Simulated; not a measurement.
# ScN, a composed functional: a self-consistent calculation at fixed positions

Program: an electronic-structure code (development build), plane waves with its own PAW datasets. The cell is a known structure type with other elements put in, at an estimated volume. It was generated, and needn't be a real material.

## Input

Lengths are in Å, energies in eV and positions fractional. Keys for the starting density, mixing and convergence are left out.

```yaml
crystal:
  lattice:
    - [0.0, 2.306205, 2.306205]
    - [2.306205, 0.0, 2.306205]
    - [2.306205, 2.306205, 0.0]
  atoms:
    - { symbol: Sc, position: [0.0, 0.0, 0.0] }
    - { symbol: "N", position: [0.5, 0.5, 0.5] }
kpoints:
  mp_grid: { grid: [4, 4, 4], shift: [0, 0, 0] }
magnetization:
  spin_polarized: false
scf:
  occupations: { method: fermi_dirac }
hamiltonian:
  pseudopotentials: { kind: paw }
  xc:
    exchange: hjs_pbesol
    correlation: pbesol
    exx: { coeff: 0.286, omega: 0.17 }
basis:
  ecutwfc: 420
```

## Result

The hybrid ran on the mesh above. Its free energy and density were then corrected to a 7×7×7 mesh, by adding the change that a PBEsol run showed between the two meshes.

- Free energy: -2504.2940 eV per cell, -1252.1470 eV per atom (its zero depends on the PAW datasets)
- Valence electrons: 16
- k-points at the start of the run: 8
- Spin: not polarised

Electrons near each atom are the smooth valence density's integral over a sphere (radii in Å: Sc 1.40, N 1.02). The spheres may overlap, only waves up to 11 Å⁻¹ are summed, and the values aren't ionic charges.

| Atom | Electrons |
|---|---|
| Sc 1 | 9.70 |
| N 2 | 4.89 |

Long-wave Fourier components of the smooth valence density, as its integral over the cell times exp(-iG·r), in electrons:

| h k l | d, Å | Re | Im |
|---|---|---|---|
| 0 0 1 | 2.663 | 2.47 | 0.00 |
| 0 1 0 | 2.663 | 2.47 | 0.00 |
| 1 0 0 | 2.663 | 2.47 | 0.00 |
| 1 1 1 | 2.663 | 2.47 | 0.00 |
| 0 1 1 | 2.306 | 7.47 | 0.00 |
| 1 0 1 | 2.306 | 7.47 | 0.00 |
| 1 1 0 | 2.306 | 7.47 | 0.00 |
| 0 1 -1 | 1.631 | 4.08 | 0.00 |
| 1 0 -1 | 1.631 | 4.08 | 0.00 |
| 1 1 2 | 1.631 | 4.08 | 0.00 |
| 1 2 1 | 1.631 | 4.08 | 0.00 |
| 1 -1 0 | 1.631 | 4.08 | 0.00 |
| 2 1 1 | 1.631 | 4.08 | 0.00 |
| 0 1 2 | 1.391 | 1.22 | 0.00 |

This state isn't known to be the ground state.
